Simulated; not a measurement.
# Cu2Al4O8, BLYP: a self-consistent calculation at fixed positions

Program: an electronic-structure code (development build), plane waves with its own PAW datasets. The cell matches entry 1010128 of the Crystallography Open Database, at 1.019 times its volume per atom.

## Input

Lengths are in Å, energies in eV and positions fractional. Keys for the starting density, mixing and convergence are left out.

```yaml
crystal:
  lattice:
    - [0.0, 4.05311355, 4.05311355]
    - [4.05311355, 0.0, 4.05311355]
    - [4.05311355, 4.05311355, 0.0]
  atoms:
    - { symbol: Cu, position: [0.0, 0.0, 0.0] }
    - { symbol: Cu, position: [0.25, 0.25, 0.25] }
    - { symbol: Al, position: [0.625, 0.625, 0.625] }
    - { symbol: Al, position: [0.125, 0.625, 0.625] }
    - { symbol: Al, position: [0.625, 0.625, 0.125] }
    - { symbol: Al, position: [0.625, 0.125, 0.625] }
    - { symbol: O, position: [0.375, 0.375, 0.375] }
    - { symbol: O, position: [0.375, 0.875, 0.875] }
    - { symbol: O, position: [0.375, 0.375, 0.875] }
    - { symbol: O, position: [0.875, 0.375, 0.875] }
    - { symbol: O, position: [0.875, 0.375, 0.375] }
    - { symbol: O, position: [0.875, 0.875, 0.875] }
    - { symbol: O, position: [0.375, 0.875, 0.375] }
    - { symbol: O, position: [0.875, 0.875, 0.375] }
kpoints:
  mp_grid: { grid: [4, 4, 4], shift: [0.0, 0.0, 0.0] }
magnetization:
  spin_polarized: false
scf:
  occupations: { method: fermi_dirac }
  lower_state_search: "off"
hamiltonian:
  pseudopotentials: { kind: paw }
  xc: blyp
basis:
  ecutwfc: 420
```

## Result

- Free energy: -19993.3822 eV per cell, -1428.0987 eV per atom (its zero depends on the PAW datasets)
- Energy extrapolated to zero smearing: -19993.2321 eV per cell
- Valence electrons: 98
- k-points at the start of the run: 8
- Spin: not polarised

Electrons near each atom are the smooth valence density's integral over a sphere (radii in Å: Cu 1.40, Al 1.40, O 0.95). The spheres may overlap, only waves up to 11 Å⁻¹ are summed, and the values aren't ionic charges.

| Atom | Electrons |
|---|---|
| Cu 1 | 20.65 |
| Cu 2 | 20.65 |
| Al 3 | 2.89 |
| Al 4 | 2.89 |
| Al 5 | 2.89 |
| Al 6 | 2.89 |
| O 7 | 5.84 |
| O 8 | 5.84 |
| O 9 | 5.84 |
| O 10 | 5.84 |
| O 11 | 5.84 |
| O 12 | 5.84 |
| O 13 | 5.84 |
| O 14 | 5.84 |

Long-wave Fourier components of the smooth valence density, as its integral over the cell times exp(-iG·r), in electrons:

| h k l | d, Å | Re | Im |
|---|---|---|---|
| 0 0 1 | 4.680 | 14.7 | -14.7 |
| 0 1 0 | 4.680 | 14.7 | -14.7 |
| 1 0 0 | 4.680 | 14.7 | -14.7 |
| 1 1 1 | 4.680 | 14.7 | 14.7 |
| 0 1 -1 | 2.866 | 28.3 | 0.00 |
| 1 0 -1 | 2.866 | 28.3 | 0.00 |
| 1 1 2 | 2.866 | 28.3 | 0.00 |
| 1 2 1 | 2.866 | 28.3 | 0.00 |
| 1 -1 0 | 2.866 | 28.3 | 0.00 |
| 2 1 1 | 2.866 | 28.3 | 0.00 |
| 0 1 2 | 2.444 | 13.2 | 13.2 |
| 0 2 1 | 2.444 | 13.2 | 13.2 |
| 1 0 2 | 2.444 | 13.2 | 13.2 |
| 1 1 -1 | 2.444 | 13.2 | -13.2 |

This state isn't known to be the ground state.
